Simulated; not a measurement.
# Fe2Se2Mn, PBE: a self-consistent calculation at fixed positions

Program: an electronic-structure code (development build), plane waves with its own PAW datasets. The cell is a crystal's, with a point defect. It was generated, and needn't be a real material.

## Input

Lengths are in Å, energies in eV and positions fractional. Keys for the starting density, mixing and convergence are left out.

```yaml
crystal:
  lattice:
    - [3.934415, 0.00157, -0.010612]
    - [0.00157, 3.933523, 0.000472]
    - [-0.015535, 0.000691, 5.765323]
  atoms:
    - { symbol: Fe, position: [0.012244, 0.991784, 0.016135] }
    - { symbol: Fe, position: [0.482225, 0.48677, 0.99768] }
    - { symbol: Se, position: [0.980635, 0.511578, 0.269721] }
    - { symbol: Se, position: [0.528474, 0.010468, 0.732381] }
    - { symbol: Mn, position: [0.521375, 0.920035, 0.329894] }
kpoints:
  mp_grid: { grid: [5, 5, 3], shift: [0.0, 0.0, 0.0] }
magnetization:
  spin_polarized: false
scf:
  occupations: { method: fermi_dirac }
  lower_state_search: "off"
hamiltonian:
  pseudopotentials: { kind: paw }
  xc: pbe
basis:
  ecutwfc: 420
```

## Result

- Free energy: -23796.4044 eV per cell, -4759.2809 eV per atom (its zero depends on the PAW datasets)
- Energy extrapolated to zero smearing: -23796.2110 eV per cell
- Valence electrons: 79
- k-points at the start of the run: 38
- Spin: not polarised

Electrons near each atom are the smooth valence density's integral over a sphere (radii in Å: Fe 1.40, Se 1.40, Mn 1.40). The spheres may overlap, only waves up to 11 Å⁻¹ are summed, and the values aren't ionic charges.

| Atom | Electrons |
|---|---|
| Fe 1 | 15.71 |
| Fe 2 | 15.68 |
| Se 3 | 15.17 |
| Se 4 | 15.13 |
| Mn 5 | 14.47 |

Long-wave Fourier components of the smooth valence density, as its integral over the cell times exp(-iG·r), in electrons:

| h k l | d, Å | Re | Im |
|---|---|---|---|
| 0 0 1 | 5.765 | 19.1 | -12.9 |
| 1 0 0 | 3.934 | -11.7 | 2.91 |
| 0 1 0 | 3.933 | 10.5 | 5.46 |
| 1 0 -1 | 3.258 | 4.41 | 10.9 |
| 0 1 1 | 3.250 | 1.83 | 9.82 |
| 0 1 -1 | 3.249 | -10.7 | -15.7 |
| 1 0 1 | 3.242 | 5.55 | -17.5 |
| 0 0 2 | 2.883 | -3.90 | 6.70 |
| 1 1 0 | 2.783 | -7.92 | 0.26 |
| 1 -1 0 | 2.781 | -6.52 | 4.00 |
| 1 1 -1 | 2.510 | 32.2 | -3.74 |
| 1 -1 -1 | 2.508 | 24.2 | -8.94 |
| 1 1 1 | 2.503 | 20.7 | 9.94 |
| 1 -1 1 | 2.501 | 27.7 | 1.84 |

This state isn't known to be the ground state.
